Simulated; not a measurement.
# N8C4Pb4, PBE: a self-consistent calculation at fixed positions

Program: an electronic-structure code (development build), plane waves with its own PAW datasets. The cell is a slab in vacuum. It was generated, and needn't be a real material.

## Input

Lengths are in Å, energies in eV and positions fractional. Keys for the starting density, mixing and convergence are left out.

```yaml
crystal:
  lattice:
    - [3.922941, 0.0, 0.0]
    - [0.096972, 5.607337, 0.0]
    - [0.0, 0.0, 27.03061833]
  atoms:
    - { symbol: "N", position: [0.49708, 0.422688, 0.56583254] }
    - { symbol: "N", position: [0.000381, 0.571995, 0.4372527] }
    - { symbol: "N", position: [0.984325, 0.072975, 0.34107179] }
    - { symbol: "N", position: [0.507671, 0.908403, 0.66094585] }
    - { symbol: C, position: [0.488147, 0.615595, 0.54579965] }
    - { symbol: C, position: [0.986721, 0.371596, 0.4554161] }
    - { symbol: C, position: [0.966728, 0.883824, 0.32337085] }
    - { symbol: C, position: [0.500012, 0.104234, 0.68055938] }
    - { symbol: Pb, position: [0.026633, 0.09867, 0.56369733] }
    - { symbol: Pb, position: [0.522054, 0.889482, 0.43938242] }
    - { symbol: Pb, position: [0.510877, 0.387197, 0.33852897] }
    - { symbol: Pb, position: [0.024912, 0.591277, 0.66471226] }
    - { symbol: "N", position: [0.464533, 0.826578, 0.52879321] }
    - { symbol: "N", position: [0.971706, 0.161014, 0.47581192] }
    - { symbol: "N", position: [0.946809, 0.668815, 0.30198661] }
    - { symbol: "N", position: [0.495165, 0.316992, 0.6980134] }
kpoints:
  mp_grid: { grid: [5, 3, 1], shift: [0.5, 0.5, 0.0] }
magnetization:
  spin_polarized: false
scf:
  occupations: { method: fermi_dirac }
hamiltonian:
  pseudopotentials: { kind: paw }
  xc: pbe
basis:
  ecutwfc: 420
```

## Result

- Free energy: -51696.9479 eV per cell, -3231.0592 eV per atom (its zero depends on the PAW datasets)
- Energy extrapolated to zero smearing: -51696.9469 eV per cell
- Valence electrons: 112
- k-points at the start of the run: 8
- Spin: not polarised

Electrons near each atom are the smooth valence density's integral over a sphere (radii in Å: N 1.02, C 1.06, Pb 1.40). The spheres may overlap, only waves up to 11 Å⁻¹ are summed, and the values aren't ionic charges.

| Atom | Electrons |
|---|---|
| N 1 | 5.28 |
| N 2 | 5.23 |
| N 3 | 5.39 |
| N 4 | 5.26 |
| C 5 | 5.17 |
| C 6 | 4.99 |
| C 7 | 5.12 |
| C 8 | 5.09 |
| Pb 9 | 11.82 |
| Pb 10 | 11.81 |
| Pb 11 | 11.75 |
| Pb 12 | 11.75 |
| N 13 | 5.22 |
| N 14 | 5.15 |
| N 15 | 4.98 |
| N 16 | 5.11 |

Long-wave Fourier components of the smooth valence density, as the integral over the cell of the density times exp(-iG·r), in electrons:

| h k l | d, Å | Re | Im |
|---|---|---|---|
| 0 0 1 | 27.031 | -78.6 | 0.73 |
| 0 0 2 | 13.515 | 12.4 | -0.41 |
| 0 0 3 | 9.010 | 23.6 | -0.39 |
| 0 0 4 | 6.758 | -8.72 | 0.32 |
| 0 1 0 | 5.607 | 0.41 | -0.20 |
| 0 1 1 | 5.490 | -3.93 | -0.34 |
| 0 1 -1 | 5.490 | -5.52 | 0.19 |
| 0 0 5 | 5.406 | -20.5 | 0.72 |
| 0 1 2 | 5.179 | 12.0 | 0.85 |
| 0 1 -2 | 5.179 | 11.9 | 0.46 |
| 0 1 3 | 4.761 | -10.6 | -0.72 |
| 0 1 -3 | 4.761 | -14.2 | -1.37 |
| 0 0 6 | 4.505 | 20.2 | -1.15 |
| 0 1 4 | 4.315 | -5.30 | 0.01 |

This state isn't known to be the ground state.
